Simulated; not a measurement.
# S4Hf4Mn2, PBE: a self-consistent calculation at fixed positions

Program: an electronic-structure code (development build), plane waves with its own PAW datasets. The cell is a known structure type with other elements put in, at an estimated volume. It was generated, and needn't be a real material.

## Input

Lengths are in Å, energies in eV and positions fractional. Keys for the starting density, mixing and convergence are left out.

```yaml
crystal:
  lattice:
    - [0.0, 0.0, 5.475891]
    - [6.192672, 0.0, 0.0]
    - [3.096336, 5.715108, -2.737946]
  atoms:
    - { symbol: S, position: [0.8996, 0.2877, 0.7992] }
    - { symbol: S, position: [0.1004, 0.7123, 0.2008] }
    - { symbol: S, position: [0.6004, 0.0869, 0.2008] }
    - { symbol: S, position: [0.3996, 0.9131, 0.7992] }
    - { symbol: Hf, position: [0.14885, 0.19605, 0.2977] }
    - { symbol: Hf, position: [0.85115, 0.80395, 0.7023] }
    - { symbol: Hf, position: [0.35115, 0.49375, 0.7023] }
    - { symbol: Hf, position: [0.64885, 0.50625, 0.2977] }
    - { symbol: Mn, position: [0.25, 0.0, 0.0] }
    - { symbol: Mn, position: [0.75, 0.0, 0.0] }
kpoints:
  mp_grid: { grid: [4, 4, 3], shift: [0.5, 0.5, 0.0] }
magnetization:
  spin_polarized: false
scf:
  occupations: { method: fermi_dirac, width: 0.0196 }
  lower_state_search: "off"
hamiltonian:
  pseudopotentials: { kind: paw }
  xc: pbe
basis:
  ecutwfc: 420
```

## Result

- Free energy: -74293.7429 eV per cell, -7429.3743 eV per atom (its zero depends on the PAW datasets)
- Energy extrapolated to zero smearing: -74293.7354 eV per cell
- Valence electrons: 158
- k-points at the start of the run: 24
- Spin: not polarised

Electrons near each atom are the smooth valence density's integral over a sphere (radii in Å: S 1.32, Hf 1.40, Mn 1.40). The spheres may overlap, only waves up to 11 Å⁻¹ are summed, and the values aren't ionic charges.

| Atom | Electrons |
|---|---|
| S 1 | 5.64 |
| S 2 | 5.64 |
| S 3 | 5.64 |
| S 4 | 5.64 |
| Hf 5 | 23.70 |
| Hf 6 | 23.70 |
| Hf 7 | 23.70 |
| Hf 8 | 23.70 |
| Mn 9 | 15.68 |
| Mn 10 | 15.68 |

Long-wave Fourier components of the smooth valence density, as its integral over the cell times exp(-iG·r), in electrons:

| h k l | d, Å | Re | Im |
|---|---|---|---|
| 0 0 1 | 5.715 | 5.69 | 0.00 |
| 0 1 0 | 5.445 | 2.30 | 0.00 |
| 0 1 1 | 5.445 | 2.30 | 0.00 |
| 1 1 -1 | 3.333 | 47.6 | 0.00 |
| 1 -1 0 | 3.333 | 47.6 | 0.00 |
| 1 -1 -2 | 3.333 | -47.6 | 0.00 |
| 1 1 1 | 3.333 | -47.6 | 0.00 |
| 0 1 2 | 3.245 | 59.2 | 0.00 |
| 0 1 -1 | 3.245 | 59.2 | 0.00 |
| 0 2 1 | 3.096 | -12.1 | 0.00 |
| 0 0 2 | 2.858 | -42.9 | 0.00 |
| 2 0 -1 | 2.738 | 53.4 | 0.00 |
| 0 2 0 | 2.723 | 24.7 | 0.00 |
| 0 2 2 | 2.723 | 24.7 | 0.00 |

This state isn't known to be the ground state.
